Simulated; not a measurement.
# KF3Co, PBEsol with spin-orbit coupling: a self-consistent calculation at fixed positions

Program: an electronic-structure code (development build), plane waves with its own PAW datasets. The cell is strained, with displaced atoms. It was generated, and needn't be a real material.

## Input

Lengths are in Å, energies in eV and positions fractional. Keys for the starting density, mixing and convergence are left out.

```yaml
crystal:
  lattice:
    - [3.927617, 0.013695, 0.006537]
    - [0.013695, 3.951687, 0.010166]
    - [0.006537, 0.010166, 3.952309]
  atoms:
    - { symbol: K, position: [0.036612, 0.991264, 0.982651] }
    - { symbol: F, position: [0.045178, 0.469591, 0.476883] }
    - { symbol: F, position: [0.498829, 0.012997, 0.480761] }
    - { symbol: F, position: [0.553402, 0.502147, 0.004429] }
    - { symbol: Co, position: [0.474572, 0.54041, 0.532263], spin: 3, spin_axis: [0.00165, 0.00257, 1.0] }
kpoints:
  mp_grid: { grid: [5, 5, 5], shift: [0.0, 0.5, 0.0] }
magnetization:
  noncollinear: true
  spin_orbit: true
scf:
  occupations: { method: fermi_dirac, width: 0.0252 }
hamiltonian:
  pseudopotentials: { kind: paw_fr }
  xc: pbesol
basis:
  ecutwfc: 420
```

## Result

- Free energy: -9012.1229 eV per cell, -1802.4246 eV per atom (its zero depends on the PAW datasets)
- Energy extrapolated to zero smearing: -9012.1185 eV per cell
- Valence electrons: 47
- k-points at the start of the run: 125
- Spin: spinor wavefunctions
- Total spin moment of the cell: about (2.9, 0.4, 0.6) μB

Electrons near each atom are the smooth valence density's integral over a sphere (radii in Å: K 1.40, F 0.96, Co 1.39). The spheres may overlap, only waves up to 11 Å⁻¹ are summed, and the values aren't ionic charges. The spin moments are the program's own, under a smooth weight round each atom that overlaps its neighbours', so an atom can show some of a neighbour's spin and they needn't add up to the total.

| Atom | Electrons | Spin moment (x, y, z), μB |
|---|---|---|
| K 1 | 7.88 | 0.00, 0.00, 0.00 |
| F 2 | 6.79 | 0.39, 0.06, 0.09 |
| F 3 | 6.74 | 0.29, 0.04, 0.06 |
| F 4 | 6.73 | 0.28, 0.04, 0.06 |
| Co 5 | 17.37 | 2.46, 0.37, 0.55 |

Long-wave Fourier components of the smooth valence density, as its integral over the cell times exp(-iG·r), in electrons:

| h k l | d, Å | Re | Im |
|---|---|---|---|
| 0 0 1 | 3.952 | -13.4 | 1.68 |
| 0 1 0 | 3.952 | -13.3 | 2.25 |
| 1 0 0 | 3.928 | -13.7 | -3.37 |
| 0 1 1 | 2.802 | 9.84 | -2.79 |
| 1 1 0 | 2.795 | 11.1 | -2.88 |
| 1 0 1 | 2.791 | 11.8 | 2.20 |
| 0 1 -1 | 2.787 | 11.5 | 0.36 |
| 1 0 -1 | 2.781 | 11.0 | 5.91 |
| 1 -1 0 | 2.776 | 10.5 | 3.79 |
| 1 1 1 | 2.289 | 6.77 | 1.68 |
| 1 1 -1 | 2.276 | 6.06 | -5.58 |
| 1 -1 -1 | 2.273 | 7.28 | -11.6 |
| 1 -1 1 | 2.270 | 6.14 | -4.96 |
| 0 0 2 | 1.976 | 23.0 | -1.30 |

This state isn't known to be the ground state.
